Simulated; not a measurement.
# Ba6Mo2O2, PBE +U: a self-consistent calculation at fixed positions

Program: an electronic-structure code (development build), plane waves with its own PAW datasets. The cell is a known structure type with other elements put in, at an estimated volume. It was generated, and needn't be a real material.

## Input

Lengths are in Å, energies in eV and positions fractional. Keys for the starting density, mixing and convergence are left out.

```yaml
crystal:
  lattice:
    - [0.0, 7.585813, 0.0]
    - [7.585813, 0.0, 0.0]
    - [3.792907, 3.792907, -5.364225]
  atoms:
    - { symbol: Ba, position: [0.25, 0.22778, 0.5], spin: 0.0 }
    - { symbol: Ba, position: [0.75, 0.77222, 0.5], spin: 0.0 }
    - { symbol: Ba, position: [0.26133, 0.26133, 0.97734], spin: 0.0 }
    - { symbol: Ba, position: [0.23867, 0.73867, 0.02266], spin: 0.0 }
    - { symbol: Ba, position: [0.73867, 0.73867, 0.02266], spin: 0.0 }
    - { symbol: Ba, position: [0.76133, 0.26133, 0.97734], spin: 0.0 }
    - { symbol: Mo, position: [0.25, 0.7501, 0.5], spin: 2.0 }
    - { symbol: Mo, position: [0.75, 0.2499, 0.5], spin: -2.0 }
    - { symbol: O, position: [0.0, 0.0, 0.0], spin: 0.0 }
    - { symbol: O, position: [0.5, 0.5, 0.0], spin: 0.0 }
kpoints:
  mp_grid: { grid: [3, 3, 4], shift: [0.5, 0.5, 0.0] }
magnetization:
  spin_polarized: true
scf:
  occupations: { method: fermi_dirac, width: 0.0258 }
hamiltonian:
  pseudopotentials: { kind: paw }
  xc: pbe
  hubbard:
    projectors: all-electron-ortho-atomic
    sites: [{ species: Mo, l: d, u_eff: 1.98 }]
    double_counting: amf
basis:
  ecutwfc: 420
```

## Result

- Free energy: -46743.3878 eV per cell, -4674.3388 eV per atom (its zero depends on the PAW datasets)
- Energy extrapolated to zero smearing: -46743.3820 eV per cell
- Valence electrons: 100
- k-points at the start of the run: 19
- Spin: collinear
- Total spin moment of the cell: about 0.1 μB

Electrons near each atom are the smooth valence density's integral over a sphere (radii in Å: Ba 1.40, Mo 1.40, O 0.95). The spheres may overlap, only waves up to 11 Å⁻¹ are summed, and the values aren't ionic charges. The spin moments are the program's own, from other spheres that don't overlap.

| Atom | Electrons | Spin moment, μB |
|---|---|---|
| Ba 1 | 7.42 | 0.00 |
| Ba 2 | 7.42 | 0.00 |
| Ba 3 | 7.42 | -0.01 |
| Ba 4 | 7.42 | 0.02 |
| Ba 5 | 7.42 | -0.01 |
| Ba 6 | 7.42 | 0.02 |
| Mo 7 | 12.28 | 0.01 |
| Mo 8 | 12.28 | 0.01 |
| O 9 | 5.62 | 0.00 |
| O 10 | 5.62 | 0.00 |

Long-wave Fourier components of the smooth valence density, as its integral over the cell times exp(-iG·r), in electrons:

| h k l | d, Å | Re | Im |
|---|---|---|---|
| 0 1 1 | 6.194 | 0.04 | 0.00 |
| 0 1 0 | 6.194 | -0.03 | 0.00 |
| 0 0 1 | 5.364 | 1.52 | 0.00 |
| 1 -1 0 | 5.364 | 1.73 | 0.00 |
| 1 1 1 | 5.364 | 1.71 | 0.00 |
| 1 1 2 | 3.793 | 19.7 | 0.00 |
| 1 -1 -1 | 3.793 | 19.7 | 0.00 |
| 1 1 0 | 3.793 | 19.5 | 0.00 |
| 1 -1 1 | 3.793 | 19.5 | 0.00 |
| 0 2 1 | 3.793 | 19.1 | 0.00 |
| 2 0 1 | 3.793 | 19.6 | 0.00 |
| 0 1 2 | 3.235 | 4.37 | 0.00 |
| 0 1 -1 | 3.235 | -4.36 | 0.00 |
| 1 2 1 | 3.235 | 2.11 | 0.00 |

This state isn't known to be the ground state.
